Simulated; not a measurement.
# Sc2Cl6, PBE: a self-consistent calculation at fixed positions

Program: an electronic-structure code (development build), plane waves with its own PAW datasets. The cell is a slab in vacuum. It was generated, and needn't be a real material.

## Input

Lengths are in Å, energies in eV and positions fractional. Keys for the starting density, mixing and convergence are left out.

```yaml
crystal:
  lattice:
    - [6.280692, 0.0, 0.0]
    - [-3.129946, -5.401126, 0.0]
    - [0.0, 0.0, 19.93149723]
  atoms:
    - { symbol: Sc, position: [0.842038, 0.170838, 0.49436659] }
    - { symbol: Sc, position: [0.472282, 0.481176, 0.50977161] }
    - { symbol: Cl, position: [0.166807, 0.480578, 0.57353931] }
    - { symbol: Cl, position: [0.827464, 0.835695, 0.57068892] }
    - { symbol: Cl, position: [0.507029, 0.158018, 0.5680548] }
    - { symbol: Cl, position: [0.185615, 0.205482, 0.4276821] }
    - { symbol: Cl, position: [0.559724, 0.871159, 0.42646069] }
    - { symbol: Cl, position: [0.824315, 0.4682, 0.4320964] }
kpoints:
  mp_grid: { grid: [4, 4, 1], shift: [0.5, 0.0, 0.0] }
magnetization:
  spin_polarized: false
scf:
  occupations: { method: methfessel_paxton, width: 0.076 }
  lower_state_search: "off"
hamiltonian:
  pseudopotentials: { kind: paw }
  xc: pbe
efield:
  axis: 3
  dipole_correction: true
basis:
  ecutwfc: 420
```

## Result

- Free energy: -10765.0258 eV per cell, -1345.6282 eV per atom (its zero depends on the PAW datasets)
- Energy extrapolated to zero smearing: -10765.0258 eV per cell
- Valence electrons: 64
- k-points at the start of the run: 8
- Spin: not polarised

Electrons near each atom are the smooth valence density's integral over a sphere (radii in Å: Sc 1.40, Cl 1.28). The spheres may overlap, only waves up to 11 Å⁻¹ are summed, and the values aren't ionic charges.

| Atom | Electrons |
|---|---|
| Sc 1 | 9.86 |
| Sc 2 | 9.64 |
| Cl 3 | 6.28 |
| Cl 4 | 6.24 |
| Cl 5 | 6.25 |
| Cl 6 | 6.27 |
| Cl 7 | 6.27 |
| Cl 8 | 6.28 |

Long-wave Fourier components of the smooth valence density, as its integral over the cell times exp(-iG·r), in electrons:

| h k l | d, Å | Re | Im |
|---|---|---|---|
| 0 0 1 | 19.931 | -58.8 | 0.22 |
| 0 0 2 | 9.966 | 45.0 | -0.44 |
| 0 0 3 | 6.644 | -27.0 | 0.66 |
| 1 0 0 | 5.434 | -4.50 | 8.19 |
| 1 -1 0 | 5.425 | 4.67 | 10.6 |
| 0 1 0 | 5.401 | -4.14 | -11.8 |
| 1 0 1 | 5.243 | 5.36 | -8.26 |
| 1 0 -1 | 5.243 | 3.37 | -7.59 |
| 1 -1 1 | 5.235 | -4.03 | -9.33 |
| 1 -1 -1 | 5.235 | -5.06 | -10.8 |
| 0 1 1 | 5.213 | 3.07 | 10.6 |
| 0 1 -1 | 5.213 | 5.16 | 12.1 |
| 0 0 4 | 4.983 | 9.81 | -0.88 |
| 1 0 2 | 4.771 | -5.80 | 7.99 |

This state isn't known to be the ground state.
